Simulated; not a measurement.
# Ga4Se3, r2SCANh: a self-consistent calculation at fixed positions

Program: an electronic-structure code (development build), plane waves with its own PAW datasets. The cell is a crystal's, with a point defect. It was generated, and needn't be a real material.

## Input

Lengths are in Å, energies in eV and positions fractional. Keys for the starting density, mixing and convergence are left out.

```yaml
crystal:
  lattice:
    - [3.638076, -0.005023, 0.012263]
    - [-1.823388, 3.174833, -0.00706]
    - [0.052168, -0.004563, 15.528791]
  atoms:
    - { symbol: Ga, position: [0.318943, 0.682944, 0.173881] }
    - { symbol: Ga, position: [0.728973, 0.367152, 0.681319] }
    - { symbol: Ga, position: [0.342388, 0.640885, 0.332619] }
    - { symbol: Ga, position: [0.648071, 0.319796, 0.82039] }
    - { symbol: Se, position: [0.333941, 0.665009, 0.604193] }
    - { symbol: Se, position: [0.676843, 0.405175, 0.100145] }
    - { symbol: Se, position: [0.590407, 0.299257, 0.401056] }
kpoints:
  mp_grid: { grid: [3, 3, 1], shift: [0, 0, 0] }
magnetization:
  spin_polarized: false
scf:
  occupations: { method: fermi_dirac }
hamiltonian:
  pseudopotentials: { kind: paw }
  xc: r2scanh
total_charge: 1
basis:
  ecutwfc: 500
```

## Result

The hybrid ran on the mesh above. Its free energy and density were then corrected to a 6×6×2 mesh, by adding the change that an r2SCAN run showed between the two meshes.

- Free energy: -31599.8284 eV per cell, -4514.2612 eV per atom (its zero depends on the PAW datasets)
- Valence electrons: 99
- k-points at the start of the run: 5
- Spin: not polarised

Electrons near each atom are the smooth valence density's integral over a sphere (radii in Å: Ga 1.40, Se 1.40). The spheres may overlap, only waves up to 11 Å⁻¹ are summed, and the values aren't ionic charges.

| Atom | Electrons |
|---|---|
| Ga 1 | 12.17 |
| Ga 2 | 12.34 |
| Ga 3 | 12.31 |
| Ga 4 | 11.67 |
| Se 5 | 15.09 |
| Se 6 | 15.08 |
| Se 7 | 15.21 |

Long-wave Fourier components of the smooth valence density, as its integral over the cell times exp(-iG·r), in electrons:

| h k l | d, Å | Re | Im |
|---|---|---|---|
| 0 0 1 | 15.528 | -12.9 | -8.16 |
| 0 0 2 | 7.764 | -15.3 | -13.9 |
| 0 0 3 | 5.176 | 5.15 | -17.6 |
| 0 0 4 | 3.882 | -42.5 | -4.99 |
| 0 1 0 | 3.172 | -38.5 | -6.94 |
| 1 -1 0 | 3.160 | -29.3 | -11.6 |
| 1 0 0 | 3.152 | -36.0 | 6.77 |
| 0 1 -1 | 3.108 | -9.81 | -7.57 |
| 0 1 1 | 3.108 | 13.6 | -1.05 |
| 0 0 5 | 3.106 | 12.2 | 2.36 |
| 1 -1 1 | 3.100 | 13.4 | -11.7 |
| 1 0 1 | 3.093 | -6.91 | 16.8 |
| 1 -1 -1 | 3.093 | -4.17 | -7.15 |
| 1 0 -1 | 3.086 | 20.8 | 3.34 |

This state isn't known to be the ground state.
